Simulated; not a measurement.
# H2Ni2Y, r2SCAN with spin-orbit coupling: a self-consistent calculation at fixed positions

Program: an electronic-structure code (development build), plane waves with its own PAW datasets. The cell is a known structure type with other elements put in, at an estimated volume. It was generated, and needn't be a real material.

## Input

Lengths are in Å, energies in eV and positions fractional. Keys for the starting density, mixing and convergence are left out.

```yaml
crystal:
  lattice:
    - [0.0, 3.513898, 0.0]
    - [3.513898, 0.0, 0.0]
    - [1.756949, 1.756949, -4.24873]
  atoms:
    - { symbol: H, position: [0.375, 0.375, 0.25] }
    - { symbol: H, position: [0.625, 0.625, 0.75] }
    - { symbol: Ni, position: [0.75, 0.25, 0.5], spin: 2, spin_axis: [0.35696, 0.35696, -0.86322] }
    - { symbol: Ni, position: [0.25, 0.75, 0.5], spin: 2, spin_axis: [0.35696, 0.35696, -0.86322] }
    - { symbol: "Y", position: [0.0, 0.0, 0.0] }
kpoints:
  mp_grid: { grid: [6, 6, 4], shift: [0.5, 0.5, 0.0] }
magnetization:
  noncollinear: true
  spin_orbit: true
scf:
  occupations: { method: fermi_dirac }
hamiltonian:
  pseudopotentials: { kind: paw_fr }
  xc: r2scan
basis:
  ecutwfc: 500
```

## Result

- Free energy: -15574.6604 eV per cell, -3114.9321 eV per atom (its zero depends on the PAW datasets)
- Energy extrapolated to zero smearing: -15574.6310 eV per cell
- Valence electrons: 49
- k-points at the start of the run: 45
- Spin: spinor wavefunctions, with every site's spin moment under 0.01 μB

Electrons near each atom are the smooth valence density's integral over a sphere (radii in Å: H 0.66, Ni 1.38, Y 1.40). The spheres may overlap, only waves up to 11 Å⁻¹ are summed, and the values aren't ionic charges.

| Atom | Electrons |
|---|---|
| H 1 | 0.57 |
| H 2 | 0.57 |
| Ni 3 | 17.93 |
| Ni 4 | 17.93 |
| Y 5 | 9.03 |

Long-wave Fourier components of the smooth valence density, as its integral over the cell times exp(-iG·r), in electrons:

| h k l | d, Å | Re | Im |
|---|---|---|---|
| 0 0 1 | 4.249 | -23.9 | 0.00 |
| 0 1 0 | 3.247 | 4.81 | 0.00 |
| 0 1 1 | 3.247 | 4.81 | 0.00 |
| 1 0 0 | 3.247 | 4.81 | 0.00 |
| 1 0 1 | 3.247 | 4.81 | 0.00 |
| 1 1 1 | 2.485 | -19.4 | 0.00 |
| 1 -1 0 | 2.485 | -19.4 | 0.00 |
| 0 1 2 | 2.205 | 4.03 | 0.00 |
| 0 1 -1 | 2.205 | 4.03 | 0.00 |
| 1 0 2 | 2.205 | 4.03 | 0.00 |
| 1 0 -1 | 2.205 | 4.03 | 0.00 |
| 1 1 0 | 2.145 | 25.4 | 0.00 |
| 1 1 2 | 2.145 | 25.4 | 0.00 |
| 1 -1 1 | 2.145 | 25.4 | 0.00 |

This state isn't known to be the ground state.
